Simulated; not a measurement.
# K2Br10, PBE: a self-consistent calculation at fixed positions

Program: an electronic-structure code (development build), plane waves with its own PAW datasets. The cell is a slab in vacuum. It was generated, and needn't be a real material.

## Input

Lengths are in Å, energies in eV and positions fractional. Keys for the starting density, mixing and convergence are left out.

```yaml
crystal:
  lattice:
    - [11.657317, 0.0, 0.0]
    - [-2.896667, -9.772446, 0.0]
    - [0.0, 0.0, 13.660618]
  atoms:
    - { symbol: K, position: [0.437648, 0.040448, 0.071611] }
    - { symbol: K, position: [0.986206, 0.787508, 0.168655] }
    - { symbol: Br, position: [0.237197, 0.696456, 0.035694] }
    - { symbol: Br, position: [0.73836, 0.222738, 0.064613] }
    - { symbol: Br, position: [0.990246, 0.317641, 0.203375] }
    - { symbol: Br, position: [0.305552, 0.755481, 0.226105] }
    - { symbol: Br, position: [0.153109, 0.357108, 0.292923] }
    - { symbol: Br, position: [0.394995, 0.473312, 0.052925] }
    - { symbol: Br, position: [0.526187, 0.365021, 0.063558] }
    - { symbol: Br, position: [0.732353, 0.995103, 0.112675] }
    - { symbol: Br, position: [0.695997, 0.758275, 0.159094] }
    - { symbol: Br, position: [0.146825, 0.056732, 0.0688] }
kpoints:
  mp_grid: { grid: [2, 2, 1], shift: [0.0, 0.0, 0.0] }
magnetization:
  spin_polarized: false
scf:
  occupations: { method: fermi_dirac }
hamiltonian:
  pseudopotentials: { kind: paw }
  xc: pbe
basis:
  ecutwfc: 420
```

## Result

- Free energy: -30911.7410 eV per cell, -2575.9784 eV per atom (its zero depends on the PAW datasets)
- Energy extrapolated to zero smearing: -30911.5788 eV per cell
- Valence electrons: 88
- k-points at the start of the run: 4
- Spin: not polarised

Electrons near each atom are the smooth valence density's integral over a sphere (radii in Å: K 1.40, Br 1.40). The spheres may overlap, only waves up to 11 Å⁻¹ are summed, and the values aren't ionic charges.

| Atom | Electrons |
|---|---|
| K 1 | 7.79 |
| K 2 | 7.78 |
| Br 3 | 5.86 |
| Br 4 | 6.07 |
| Br 5 | 6.10 |
| Br 6 | 5.87 |
| Br 7 | 6.11 |
| Br 8 | 6.19 |
| Br 9 | 6.23 |
| Br 10 | 6.10 |
| Br 11 | 6.06 |
| Br 12 | 5.97 |

Long-wave Fourier components of the smooth valence density, as its integral over the cell times exp(-iG·r), in electrons:

| h k l | d, Å | Re | Im |
|---|---|---|---|
| 0 0 1 | 13.661 | 53.3 | -52.5 |
| 1 0 0 | 11.177 | -1.81 | -9.17 |
| 0 1 0 | 9.772 | 4.74 | -0.40 |
| 1 -1 0 | 8.680 | -3.61 | 6.31 |
| 1 0 1 | 8.650 | -14.7 | -7.87 |
| 1 0 -1 | 8.650 | -6.56 | 4.65 |
| 0 1 1 | 7.948 | 11.0 | -3.31 |
| 0 1 -1 | 7.948 | 4.73 | 1.12 |
| 1 -1 1 | 7.326 | 5.84 | -3.31 |
| 1 -1 -1 | 7.326 | -10.3 | -6.13 |
| 0 0 2 | 6.830 | 5.68 | -45.0 |
| 1 1 0 | 6.498 | 5.98 | 8.94 |
| 1 1 1 | 5.868 | 13.9 | 11.9 |
| 1 1 -1 | 5.868 | 8.39 | 6.99 |

This state isn't known to be the ground state.
